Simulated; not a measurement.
# Mn6Ge6Zr, LDA: a self-consistent calculation at fixed positions

Program: an electronic-structure code (development build), plane waves with its own PAW datasets. The cell is strained, with displaced atoms. It was generated, and needn't be a real material.

## Input

Lengths are in Å, energies in eV and positions fractional. Keys for the starting density, mixing and convergence are left out.

```yaml
crystal:
  lattice:
    - [2.502985, 4.476012, 0.03379]
    - [-2.512993, 4.48179, -0.015474]
    - [0.077642, 0.016666, 8.105753]
  atoms:
    - { symbol: Mn, position: [0.495707, 0.506707, 0.259851] }
    - { symbol: Mn, position: [0.480417, 0.005361, 0.227729] }
    - { symbol: Mn, position: [0.016482, 0.519257, 0.291851] }
    - { symbol: Mn, position: [0.045483, 0.502127, 0.739164] }
    - { symbol: Mn, position: [0.499273, 0.946318, 0.764076] }
    - { symbol: Mn, position: [0.488725, 0.472858, 0.755959] }
    - { symbol: Ge, position: [0.332024, 0.360695, 0.502702] }
    - { symbol: Ge, position: [0.604882, 0.676414, 0.488224] }
    - { symbol: Zr, position: [0.986581, 0.044468, 0.505031] }
    - { symbol: Ge, position: [0.008193, 0.954529, 0.148768] }
    - { symbol: Ge, position: [0.99747, 0.048049, 0.826103] }
    - { symbol: Ge, position: [0.385987, 0.192012, 0.972224] }
    - { symbol: Ge, position: [0.659506, 0.666269, 0.983636] }
kpoints:
  mp_grid: { grid: [4, 4, 3], shift: [0.5, 0.0, 0.5] }
magnetization:
  spin_polarized: false
scf:
  occupations: { method: fermi_dirac }
  lower_state_search: "off"
hamiltonian:
  pseudopotentials: { kind: paw }
  xc: lda
basis:
  ecutwfc: 420
```

## Result

- Free energy: -52418.3844 eV per cell, -4032.1834 eV per atom (its zero depends on the PAW datasets)
- Energy extrapolated to zero smearing: -52418.0919 eV per cell
- Valence electrons: 186
- k-points at the start of the run: 24
- Spin: not polarised

Electrons near each atom are the smooth valence density's integral over a sphere (radii in Å: Mn 1.40, Ge 1.40, Zr 1.40). The spheres may overlap, only waves up to 11 Å⁻¹ are summed, and the values aren't ionic charges.

| Atom | Electrons |
|---|---|
| Mn 1 | 14.96 |
| Mn 2 | 15.01 |
| Mn 3 | 14.94 |
| Mn 4 | 15.07 |
| Mn 5 | 15.61 |
| Mn 6 | 15.15 |
| Ge 7 | 13.64 |
| Ge 8 | 13.52 |
| Zr 9 | 10.09 |
| Ge 10 | 13.07 |
| Ge 11 | 13.28 |
| Ge 12 | 13.87 |
| Ge 13 | 13.45 |

Long-wave Fourier components of the smooth valence density, as the integral over the cell of the density times exp(-iG·r), in electrons:

| h k l | d, Å | Re | Im |
|---|---|---|---|
| 0 0 1 | 8.104 | 1.15 | 4.88 |
| 1 1 0 | 4.479 | -15.1 | -3.60 |
| 0 1 0 | 4.380 | -9.55 | 1.98 |
| 1 0 0 | 4.372 | -23.8 | -8.22 |
| 0 0 2 | 4.052 | -28.6 | 11.0 |
| 1 1 1 | 3.927 | -1.08 | -4.93 |
| 1 1 -1 | 3.913 | -7.01 | -2.85 |
| 1 0 1 | 3.878 | -0.68 | 3.83 |
| 0 1 -1 | 3.878 | 14.5 | -0.33 |
| 0 1 1 | 3.830 | 27.5 | 0.78 |
| 1 0 -1 | 3.818 | -3.87 | 4.91 |
| 1 1 2 | 3.011 | 3.65 | -14.2 |
| 1 0 2 | 3.000 | -6.08 | 2.74 |
| 1 1 -2 | 2.999 | -7.72 | -1.39 |

This state isn't known to be the ground state. Spin polarisation was switched off, and a magnetic state may lie much lower.
